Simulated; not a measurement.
# KF3V, a composed functional: a self-consistent calculation at fixed positions

Program: an electronic-structure code (development build), plane waves with its own PAW datasets. The cell is a known structure type with other elements put in, then strained and with its atoms displaced. It was generated, and needn't be a real material.

## Input

Lengths are in Å, energies in eV and positions fractional. Keys for the starting density, mixing and convergence are left out.

```yaml
crystal:
  lattice:
    - [3.99639, -0.001913, -0.015355]
    - [-0.001913, 3.943351, -0.003787]
    - [-0.015355, -0.003787, 4.054814]
  atoms:
    - { symbol: K, position: [0.989883, 0.989753, 0.998914], spin: 0.0 }
    - { symbol: F, position: [0.500601, 0.505704, 0.001831], spin: 0.0 }
    - { symbol: F, position: [0.001365, 0.503345, 0.498405], spin: 0.0 }
    - { symbol: F, position: [0.485339, 0.993942, 0.500754], spin: 0.0 }
    - { symbol: V, position: [0.501781, 0.498404, 0.492512], spin: 2.0 }
kpoints:
  mp_grid: { grid: [3, 3, 3], shift: [0, 0, 0] }
magnetization:
  spin_polarized: true
scf:
  occupations: { method: methfessel_paxton, width: 0.0121 }
hamiltonian:
  pseudopotentials: { kind: paw }
  xc:
    exchange: pbe
    correlation: pbe
    exx: { coeff: 0.132, omega: 0.11 }
basis:
  ecutwfc: 420
```

## Result

The hybrid ran on the mesh above. Its free energy and density were then corrected to a 5×5×5 mesh, by adding the change that a PBE run showed between the two meshes.

- Free energy: -6880.2458 eV per cell, -1376.0492 eV per atom (its zero depends on the PAW datasets)
- Valence electrons: 43
- k-points at the start of the run: 14
- Spin: collinear
- Total spin moment of the cell: about 3.0 μB

Electrons near each atom are the smooth valence density's integral over a sphere (radii in Å: K 1.40, F 0.96, V 1.40). The spheres may overlap, only waves up to 11 Å⁻¹ are summed, and the values aren't ionic charges. The spin moments are the program's own, from other spheres that don't overlap.

| Atom | Electrons | Spin moment, μB |
|---|---|---|
| K 1 | 7.86 | 0.00 |
| F 2 | 6.79 | 0.03 |
| F 3 | 6.80 | 0.04 |
| F 4 | 6.81 | 0.04 |
| V 5 | 12.80 | 2.13 |

Long-wave Fourier components of the smooth valence density, as its integral over the cell times exp(-iG·r), in electrons:

| h k l | d, Å | Re | Im |
|---|---|---|---|
| 0 0 1 | 4.055 | -9.82 | -0.53 |
| 1 0 0 | 3.996 | -9.78 | -0.09 |
| 0 1 0 | 3.943 | -9.77 | 0.89 |
| 1 0 -1 | 2.857 | 7.54 | 0.37 |
| 1 0 1 | 2.835 | 7.49 | 1.17 |
| 0 1 -1 | 2.830 | 7.50 | -0.29 |
| 0 1 1 | 2.824 | 7.48 | 0.82 |
| 1 -1 0 | 2.808 | 7.46 | -0.36 |
| 1 1 0 | 2.805 | 7.45 | -0.15 |
| 1 1 -1 | 2.314 | 10.7 | 1.10 |
| 1 -1 -1 | 2.313 | 10.8 | 0.93 |
| 1 -1 1 | 2.304 | 10.7 | 0.27 |
| 1 1 1 | 2.300 | 10.6 | 0.43 |
| 0 0 2 | 2.027 | 21.2 | 0.55 |

This state isn't known to be the ground state.
